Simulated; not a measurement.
# Be2K2F8PbS, a composed functional: a self-consistent calculation at fixed positions

Program: an electronic-structure code (development build), plane waves with its own PAW datasets. The cell is a crystal's, with a point defect. It was generated, and needn't be a real material.

## Input

Lengths are in Å, energies in eV and positions fractional. Keys for the starting density, mixing and convergence are left out.

```yaml
crystal:
  lattice:
    - [5.813453, 0.018233, 0.030309]
    - [-2.890936, 4.891529, -0.039052]
    - [-2.863496, 1.589862, 7.184209]
  atoms:
    - { symbol: Be, position: [0.409097, 0.589493, 0.219737] }
    - { symbol: Be, position: [0.597873, 0.40625, 0.77805] }
    - { symbol: K, position: [0.215152, 0.800942, 0.620196] }
    - { symbol: K, position: [0.786106, 0.190883, 0.380969] }
    - { symbol: F, position: [0.327563, 0.671492, 0.985793] }
    - { symbol: F, position: [0.667856, 0.326436, 0.003412] }
    - { symbol: Pb, position: [0.998953, 0.995997, 0.996169] }
    - { symbol: F, position: [0.28371, 0.720984, 0.289755] }
    - { symbol: F, position: [0.272286, 0.270847, 0.29014] }
    - { symbol: F, position: [0.738774, 0.718657, 0.292051] }
    - { symbol: F, position: [0.726552, 0.275399, 0.711137] }
    - { symbol: F, position: [0.262917, 0.283189, 0.713063] }
    - { symbol: F, position: [0.719347, 0.741951, 0.711703] }
    - { symbol: S, position: [0.559845, 0.562067, 0.490555] }
kpoints:
  mp_grid: { grid: [4, 4, 3], shift: [0.5, 0.0, 0.5] }
magnetization:
  spin_polarized: false
scf:
  occupations: { method: gaussian, width: 0.2522 }
  lower_state_search: "off"
hamiltonian:
  pseudopotentials: { kind: paw }
  xc: { exchange: r2scan, correlation: pbesol }
total_charge: 1
basis:
  ecutwfc: 500
```

## Result

- Free energy: -22626.3241 eV per cell, -1616.1660 eV per atom (its zero depends on the PAW datasets)
- Energy extrapolated to zero smearing: -22626.2263 eV per cell
- Valence electrons: 97
- k-points at the start of the run: 24
- Spin: not polarised

Electrons near each atom are the smooth valence density's integral over a sphere (radii in Å: Be 1.31, K 1.40, F 0.96, Pb 1.40, S 1.32). The spheres may overlap, only waves up to 11 Å⁻¹ are summed, and the values aren't ionic charges.

| Atom | Electrons |
|---|---|
| Be 1 | 5.13 |
| Be 2 | 4.80 |
| K 3 | 7.81 |
| K 4 | 7.82 |
| F 5 | 6.73 |
| F 6 | 6.75 |
| Pb 7 | 11.53 |
| F 8 | 6.77 |
| F 9 | 6.78 |
| F 10 | 6.77 |
| F 11 | 6.77 |
| F 12 | 6.74 |
| F 13 | 6.77 |
| S 14 | 5.47 |

Long-wave Fourier components of the smooth valence density, as its integral over the cell times exp(-iG·r), in electrons:

| h k l | d, Å | Re | Im |
|---|---|---|---|
| 0 0 1 | 7.207 | -0.31 | 0.65 |
| 1 0 0 | 4.889 | -3.99 | 1.45 |
| 1 -1 -1 | 4.843 | -3.93 | -0.28 |
| 0 1 0 | 4.789 | -2.71 | 1.78 |
| 1 -1 0 | 4.552 | 9.69 | 1.52 |
| 1 0 -1 | 4.541 | 9.97 | -1.85 |
| 0 1 1 | 4.447 | 9.26 | -0.94 |
| 1 0 1 | 3.683 | 1.49 | -1.15 |
| 0 1 -1 | 3.648 | 0.39 | -1.78 |
| 1 -1 -2 | 3.639 | 1.22 | -2.34 |
| 0 0 2 | 3.603 | -7.92 | 2.07 |
| 1 -1 1 | 3.289 | 8.63 | -1.28 |
| 1 0 -2 | 3.268 | 9.44 | 1.79 |
| 0 1 2 | 3.227 | 9.38 | 1.04 |

This state isn't known to be the ground state.
